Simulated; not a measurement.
# Cr2Ca2Mn2, HSE06: a self-consistent calculation at fixed positions

Program: an electronic-structure code (development build), plane waves with its own PAW datasets. The cell is a known structure type with other elements put in, at an estimated volume. It was generated, and needn't be a real material.

## Input

Lengths are in Å, energies in eV and positions fractional. Keys for the starting density, mixing and convergence are left out.

```yaml
crystal:
  lattice:
    - [4.121378, 0.0, 0.0]
    - [0.0, 4.121378, 0.0]
    - [0.0, 0.0, 7.060992]
  atoms:
    - { symbol: Cr, position: [0.0, 0.5, 0.706] }
    - { symbol: Cr, position: [0.5, 0.0, 0.294] }
    - { symbol: Ca, position: [0.0, 0.5, 0.169] }
    - { symbol: Ca, position: [0.5, 0.0, 0.831] }
    - { symbol: Mn, position: [0.0, 0.0, 0.0] }
    - { symbol: Mn, position: [0.5, 0.5, 0.0] }
kpoints:
  mp_grid: { grid: [3, 3, 2], shift: [0, 0, 0] }
magnetization:
  spin_polarized: false
scf:
  occupations: { method: fermi_dirac }
hamiltonian:
  pseudopotentials: { kind: paw }
  xc: hse06
basis:
  ecutwfc: 420
```

## Result

The hybrid ran on the mesh above. Its free energy and density were then corrected to a 5×5×3 mesh, by adding the change that a PBE run showed between the two meshes.

- Free energy: -18164.1651 eV per cell, -3027.3609 eV per atom (its zero depends on the PAW datasets)
- Valence electrons: 78
- k-points at the start of the run: 6
- Spin: not polarised

Electrons near each atom are the smooth valence density's integral over a sphere (radii in Å: Cr 1.40, Ca 1.40, Mn 1.40). The spheres may overlap, only waves up to 11 Å⁻¹ are summed, and the values aren't ionic charges.

| Atom | Electrons |
|---|---|
| Cr 1 | 12.81 |
| Cr 2 | 12.81 |
| Ca 3 | 9.13 |
| Ca 4 | 9.13 |
| Mn 5 | 14.83 |
| Mn 6 | 14.83 |

Long-wave Fourier components of the smooth valence density, as its integral over the cell times exp(-iG·r), in electrons:

| h k l | d, Å | Re | Im |
|---|---|---|---|
| 0 0 1 | 7.061 | 29.6 | 0.00 |
| 0 1 1 | 3.559 | 0.00 | -8.60 |
| 0 1 -1 | 3.559 | 0.00 | 8.60 |
| 1 0 1 | 3.559 | 0.00 | 8.60 |
| 1 0 -1 | 3.559 | 0.00 | -8.60 |
| 0 0 2 | 3.530 | -1.50 | 0.00 |
| 1 1 0 | 2.914 | -8.63 | 0.00 |
| 1 -1 0 | 2.914 | -8.63 | 0.00 |
| 1 1 1 | 2.694 | 19.1 | 0.00 |
| 1 1 -1 | 2.694 | 19.1 | 0.00 |
| 1 -1 1 | 2.694 | 19.1 | 0.00 |
| 1 -1 -1 | 2.694 | 19.1 | 0.00 |
| 0 1 2 | 2.681 | 0.00 | 17.5 |
| 0 1 -2 | 2.681 | 0.00 | -17.5 |

This state isn't known to be the ground state.
